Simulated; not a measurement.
# RbF3Co, PBE +U: a self-consistent calculation at fixed positions

Program: an electronic-structure code (development build), plane waves with its own PAW datasets. The cell is a known structure type with other elements put in, then strained and with its atoms displaced. It was generated, and needn't be a real material.

## Input

Lengths are in Å, energies in eV and positions fractional. Keys for the starting density, mixing and convergence are left out.

```yaml
crystal:
  lattice:
    - [4.047781, -0.015915, -0.010214]
    - [-0.015915, 4.118681, 0.021257]
    - [-0.010214, 0.021257, 4.074251]
  atoms:
    - { symbol: Rb, position: [0.981367, 0.983388, 0.005975] }
    - { symbol: F, position: [0.966707, 0.543986, 0.464401] }
    - { symbol: F, position: [0.507708, 0.040068, 0.473993] }
    - { symbol: F, position: [0.491543, 0.525501, 0.996306] }
    - { symbol: Co, position: [0.500699, 0.528086, 0.574651] }
kpoints:
  mp_grid: { grid: [5, 5, 5], shift: [0.0, 0.0, 0.0] }
magnetization:
  spin_polarized: true
scf:
  occupations: { method: tetrahedron }
hamiltonian:
  pseudopotentials: { kind: paw }
  xc: pbe
  hubbard:
    projectors: all-electron-ortho-atomic
    sites: [{ species: Co, l: d, u_eff: 1.36 }]
basis:
  ecutwfc: 420
```

## Result

- Free energy: -10819.9406 eV per cell, -2163.9881 eV per atom (its zero depends on the PAW datasets)
- Valence electrons: 47
- k-points at the start of the run: 63
- Spin: collinear
- Total spin moment of the cell: about 3.0 μB

Electrons near each atom are the smooth valence density's integral over a sphere (radii in Å: Rb 1.40, F 0.96, Co 1.39). The spheres may overlap, only waves up to 11 Å⁻¹ are summed, and the values aren't ionic charges. The spin moments are the program's own, from other spheres that don't overlap.

| Atom | Electrons | Spin moment, μB |
|---|---|---|
| Rb 1 | 7.52 | 0.00 |
| F 2 | 6.73 | 0.07 |
| F 3 | 6.72 | 0.07 |
| F 4 | 6.81 | 0.09 |
| Co 5 | 16.94 | 2.34 |

Eigenvalues of the Hubbard occupation matrices (spin up; spin down):

- Co 5 3d: 0.99 1.00 1.00 1.00 1.00; 0.07 0.11 0.13 0.99 0.99

Long-wave Fourier components of the smooth valence density, as its integral over the cell times exp(-iG·r), in electrons:

| h k l | d, Å | Re | Im |
|---|---|---|---|
| 0 1 0 | 4.118 | -14.1 | 4.20 |
| 0 0 1 | 4.074 | -12.8 | 3.87 |
| 1 0 0 | 4.048 | -14.6 | 1.99 |
| 0 1 1 | 2.912 | 8.39 | -6.18 |
| 1 -1 0 | 2.898 | 11.2 | -0.34 |
| 0 1 -1 | 2.881 | 10.1 | 4.67 |
| 1 0 -1 | 2.879 | 9.28 | 4.87 |
| 1 1 0 | 2.876 | 10.6 | 0.06 |
| 1 0 1 | 2.864 | 9.83 | -7.31 |
| 1 -1 -1 | 2.374 | 7.98 | -4.12 |
| 1 1 1 | 2.353 | 8.05 | 6.82 |
| 1 -1 1 | 2.349 | 4.85 | 8.97 |
| 1 1 -1 | 2.345 | 5.58 | -6.45 |
| 0 2 0 | 2.059 | 22.2 | -8.44 |

This state isn't known to be the ground state.
